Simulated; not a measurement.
# Fe2SmB2, PBE: a self-consistent calculation at fixed positions

Program: an electronic-structure code (development build), plane waves with its own PAW datasets. The cell is a known structure type with other elements put in, then strained and with its atoms displaced. It was generated, and needn't be a real material.

## Input

Lengths are in Å, energies in eV and positions fractional. Keys for the starting density, mixing and convergence are left out.

```yaml
crystal:
  lattice:
    - [0.00913, 3.63111, 0.038451]
    - [3.65533, 0.00913, 0.010068]
    - [1.818868, 1.769087, -4.812135]
  atoms:
    - { symbol: Fe, position: [0.752357, 0.244521, 0.502612] }
    - { symbol: Fe, position: [0.249219, 0.734972, 0.501777] }
    - { symbol: Sm, position: [0.00497, 0.008234, 0.999748] }
    - { symbol: B, position: [0.363136, 0.366629, 0.261898] }
    - { symbol: B, position: [0.634717, 0.621604, 0.752883] }
kpoints:
  mp_grid: { grid: [5, 5, 4], shift: [0.5, 0.5, 0.0] }
magnetization:
  spin_polarized: false
scf:
  occupations: { method: fermi_dirac }
  lower_state_search: "off"
hamiltonian:
  pseudopotentials: { kind: paw }
  xc: pbe
basis:
  ecutwfc: 420
```

## Result

- Free energy: -17514.2060 eV per cell, -3502.8412 eV per atom (its zero depends on the PAW datasets)
- Energy extrapolated to zero smearing: -17513.8136 eV per cell
- Valence electrons: 54
- k-points at the start of the run: 51
- Spin: not polarised

Electrons near each atom are the smooth valence density's integral over a sphere (radii in Å: Fe 1.40, Sm 1.40, B 1.15). The spheres may overlap, only waves up to 11 Å⁻¹ are summed, and the values aren't ionic charges.

| Atom | Electrons |
|---|---|
| Fe 1 | 16.11 |
| Fe 2 | 16.11 |
| Sm 3 | 13.78 |
| B 4 | 2.77 |
| B 5 | 2.74 |

Long-wave Fourier components of the smooth valence density, as its integral over the cell times exp(-iG·r), in electrons:

| h k l | d, Å | Re | Im |
|---|---|---|---|
| 0 0 1 | 4.835 | -15.8 | 0.41 |
| 0 1 0 | 3.425 | 6.70 | -0.65 |
| 1 0 0 | 3.423 | 7.82 | -0.32 |
| 0 1 1 | 3.413 | 8.22 | -0.43 |
| 1 0 1 | 3.376 | 6.93 | -0.18 |
| 1 1 1 | 2.582 | -11.4 | -1.56 |
| 1 -1 0 | 2.570 | -11.3 | 1.53 |
| 1 0 -1 | 2.436 | 8.06 | -0.15 |
| 0 1 -1 | 2.424 | 8.61 | -0.21 |
| 0 0 2 | 2.418 | 24.6 | -0.34 |
| 0 1 2 | 2.411 | 7.31 | -0.43 |
| 1 0 2 | 2.386 | 8.10 | -0.30 |
| 1 1 0 | 2.296 | 25.0 | 0.61 |
| 1 -1 -1 | 2.280 | 24.8 | -0.93 |

This state isn't known to be the ground state.
